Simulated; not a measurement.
# TaNaO3Y2Zn2, r2SCAN: a self-consistent calculation at fixed positions

Program: an electronic-structure code (development build), plane waves with its own PAW datasets. The cell is a stack of two films. It was generated, and needn't be a real material.

## Input

Lengths are in Å, energies in eV and positions fractional. Keys for the starting density, mixing and convergence are left out.

```yaml
crystal:
  lattice:
    - [3.832445, -0.004952, -0.047474]
    - [0.004952, -3.803505, 0.020277]
    - [-0.141221, -0.060317, 11.504268]
  atoms:
    - { symbol: Ta, position: [0.833585, 0.704895, 0.104984] }
    - { symbol: Na, position: [0.395759, 0.232212, 0.299688] }
    - { symbol: O, position: [0.841391, 0.749544, 0.310167] }
    - { symbol: O, position: [0.840035, 0.210601, 0.099604] }
    - { symbol: O, position: [0.316768, 0.739255, 0.090818] }
    - { symbol: "Y", position: [0.253014, 0.010417, 0.624221] }
    - { symbol: "Y", position: [0.25169, 0.018011, 0.922454] }
    - { symbol: Zn, position: [0.799712, 0.550809, 0.484148] }
    - { symbol: Zn, position: [0.829048, 0.546561, 0.771153] }
kpoints:
  mp_grid: { grid: [5, 5, 2], shift: [0.0, 0.5, 0.5] }
magnetization:
  spin_polarized: false
scf:
  occupations: { method: fermi_dirac }
  lower_state_search: "off"
hamiltonian:
  pseudopotentials: { kind: paw }
  xc: r2scan
basis:
  ecutwfc: 500
```

## Result

- Free energy: -27513.5825 eV per cell, -3057.0647 eV per atom (its zero depends on the PAW datasets)
- Energy extrapolated to zero smearing: -27513.5090 eV per cell
- Valence electrons: 86
- k-points at the start of the run: 25
- Spin: not polarised

Electrons near each atom are the smooth valence density's integral over a sphere (radii in Å: Ta 1.40, Na 1.40, O 0.95, Y 1.40, Zn 1.40). The spheres may overlap, only waves up to 11 Å⁻¹ are summed, and the values aren't ionic charges.

| Atom | Electrons |
|---|---|
| Ta 1 | 12.03 |
| Na 2 | 8.21 |
| O 3 | 5.53 |
| O 4 | 5.89 |
| O 5 | 5.93 |
| Y 6 | 8.76 |
| Y 7 | 8.91 |
| Zn 8 | 11.12 |
| Zn 9 | 11.18 |

Long-wave Fourier components of the smooth valence density, as its integral over the cell times exp(-iG·r), in electrons:

| h k l | d, Å | Re | Im |
|---|---|---|---|
| 0 0 1 | 11.501 | 6.26 | -5.46 |
| 0 0 2 | 5.751 | 0.99 | -8.23 |
| 0 0 3 | 3.834 | -2.31 | -10.9 |
| 1 0 0 | 3.832 | 9.20 | 10.9 |
| 0 1 0 | 3.803 | -5.58 | 10.6 |
| 1 0 -1 | 3.662 | -1.97 | -8.03 |
| 0 1 1 | 3.623 | 8.03 | 3.18 |
| 1 0 1 | 3.608 | 6.16 | 0.00 |
| 0 1 -1 | 3.600 | 6.90 | 4.40 |
| 1 0 -2 | 3.225 | 1.17 | 2.82 |
| 0 1 2 | 3.188 | 8.23 | 1.03 |
| 0 1 -2 | 3.157 | -3.72 | 7.43 |
| 1 0 2 | 3.153 | 2.79 | -4.63 |
| 0 0 4 | 2.875 | -1.32 | -16.2 |

This state isn't known to be the ground state.
